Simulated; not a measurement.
# Sr2H2Br2, PBE: a self-consistent calculation at fixed positions

Program: an electronic-structure code (development build), plane waves with its own PAW datasets. The cell is disordered. It was generated, and needn't be a real material.

## Input

Lengths are in Å, energies in eV and positions fractional. Keys for the starting density, mixing and convergence are left out.

```yaml
crystal:
  lattice:
    - [5.367027, 0.186239, -0.243622]
    - [-0.119707, 5.908172, -0.733461]
    - [0.506025, -0.106177, 4.526914]
  atoms:
    - { symbol: Sr, position: [0.152747, 0.700623, 0.117332] }
    - { symbol: Sr, position: [0.640554, 0.954924, 0.661535] }
    - { symbol: H, position: [0.289667, 0.273072, 0.940587] }
    - { symbol: H, position: [0.75039, 0.491624, 0.728453] }
    - { symbol: Br, position: [0.13775, 0.223841, 0.516317] }
    - { symbol: Br, position: [0.663519, 0.394918, 0.163776] }
kpoints:
  mp_grid: { grid: [4, 3, 4], shift: [0.0, 0.0, 0.0] }
magnetization:
  spin_polarized: false
scf:
  occupations: { method: tetrahedron }
  lower_state_search: "off"
hamiltonian:
  pseudopotentials: { kind: paw }
  xc: pbe
basis:
  ecutwfc: 420
```

## Result

- Free energy: -12687.3186 eV per cell, -2114.5531 eV per atom (its zero depends on the PAW datasets)
- Valence electrons: 36
- k-points at the start of the run: 26
- Spin: not polarised

Electrons near each atom are the smooth valence density's integral over a sphere (radii in Å: Sr 1.40, H 0.66, Br 1.40). The spheres may overlap, only waves up to 11 Å⁻¹ are summed, and the values aren't ionic charges.

| Atom | Electrons |
|---|---|
| Sr 1 | 7.98 |
| Sr 2 | 7.99 |
| H 3 | 0.56 |
| H 4 | 0.54 |
| Br 5 | 6.04 |
| Br 6 | 6.05 |

Long-wave Fourier components of the smooth valence density, as the integral over the cell of the density times exp(-iG·r), in electrons:

| h k l | d, Å | Re | Im |
|---|---|---|---|
| 0 1 0 | 5.887 | 0.38 | -0.53 |
| 1 0 0 | 5.362 | 0.05 | 0.26 |
| 0 0 1 | 4.496 | -0.18 | -1.20 |
| 1 1 0 | 4.024 | -0.95 | 2.87 |
| 1 -1 0 | 3.906 | -4.05 | 0.65 |
| 0 1 -1 | 3.862 | -7.53 | -2.75 |
| 1 0 1 | 3.568 | -3.61 | -5.15 |
| 0 1 1 | 3.340 | -4.93 | 11.3 |
| 1 0 -1 | 3.334 | 4.64 | 1.12 |
| 1 -1 1 | 3.194 | -11.6 | -4.25 |
| 1 1 -1 | 3.077 | 6.71 | 11.6 |
| 0 2 0 | 2.943 | -1.73 | 1.61 |
| 1 1 1 | 2.926 | 6.55 | -4.38 |
| 1 -1 -1 | 2.752 | 1.84 | -7.21 |

This state isn't known to be the ground state.
